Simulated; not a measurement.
# MnRh2Sn, PBE: a self-consistent calculation at fixed positions

Program: an electronic-structure code (development build), plane waves with its own PAW datasets. The cell matches entry 1522970 of the Crystallography Open Database, at 1.002 times its volume per atom.

## Input

Lengths are in Å, energies in eV and positions fractional. Keys for the starting density, mixing and convergence are left out.

```yaml
crystal:
  lattice:
    - [0.0, 3.128206, 3.128206]
    - [3.128206, 0.0, 3.128206]
    - [3.128206, 3.128206, 0.0]
  atoms:
    - { symbol: Mn, position: [0.0, 0.0, 0.0] }
    - { symbol: Rh, position: [0.25, 0.25, 0.25] }
    - { symbol: Rh, position: [0.75, 0.75, 0.75] }
    - { symbol: Sn, position: [0.5, 0.5, 0.5] }
kpoints:
  mp_grid: { grid: [5, 5, 5], shift: [0.0, 0.0, 0.0] }
magnetization:
  spin_polarized: false
scf:
  occupations: { method: fermi_dirac }
  lower_state_search: "off"
hamiltonian:
  pseudopotentials: { kind: paw }
  xc: pbe
basis:
  ecutwfc: 420
```

## Result

- Free energy: -22728.6054 eV per cell, -5682.1514 eV per atom (its zero depends on the PAW datasets)
- Energy extrapolated to zero smearing: -22728.4155 eV per cell
- Valence electrons: 63
- k-points at the start of the run: 10
- Spin: not polarised

Electrons near each atom are the smooth valence density's integral over a sphere (radii in Å: Mn 1.40, Rh 1.40, Sn 1.40). The spheres may overlap, only waves up to 11 Å⁻¹ are summed, and the values aren't ionic charges.

| Atom | Electrons |
|---|---|
| Mn 1 | 14.43 |
| Rh 2 | 16.33 |
| Rh 3 | 16.33 |
| Sn 4 | 12.50 |

Long-wave Fourier components of the smooth valence density, as its integral over the cell times exp(-iG·r), in electrons:

| h k l | d, Å | Re | Im |
|---|---|---|---|
| 0 0 1 | 3.612 | 2.12 | 0.00 |
| 0 1 0 | 3.612 | 2.12 | 0.00 |
| 1 0 0 | 3.612 | 2.12 | 0.00 |
| 1 1 1 | 3.612 | 2.12 | 0.00 |
| 0 1 1 | 3.128 | -3.10 | 0.00 |
| 1 0 1 | 3.128 | -3.10 | 0.00 |
| 1 1 0 | 3.128 | -3.10 | 0.00 |
| 0 1 -1 | 2.212 | 29.6 | 0.00 |
| 1 0 -1 | 2.212 | 29.6 | 0.00 |
| 1 1 2 | 2.212 | 29.6 | 0.00 |
| 1 2 1 | 2.212 | 29.6 | 0.00 |
| 1 -1 0 | 2.212 | 29.6 | 0.00 |
| 2 1 1 | 2.212 | 29.6 | 0.00 |
| 0 1 2 | 1.886 | 2.22 | 0.00 |

This state isn't known to be the ground state.
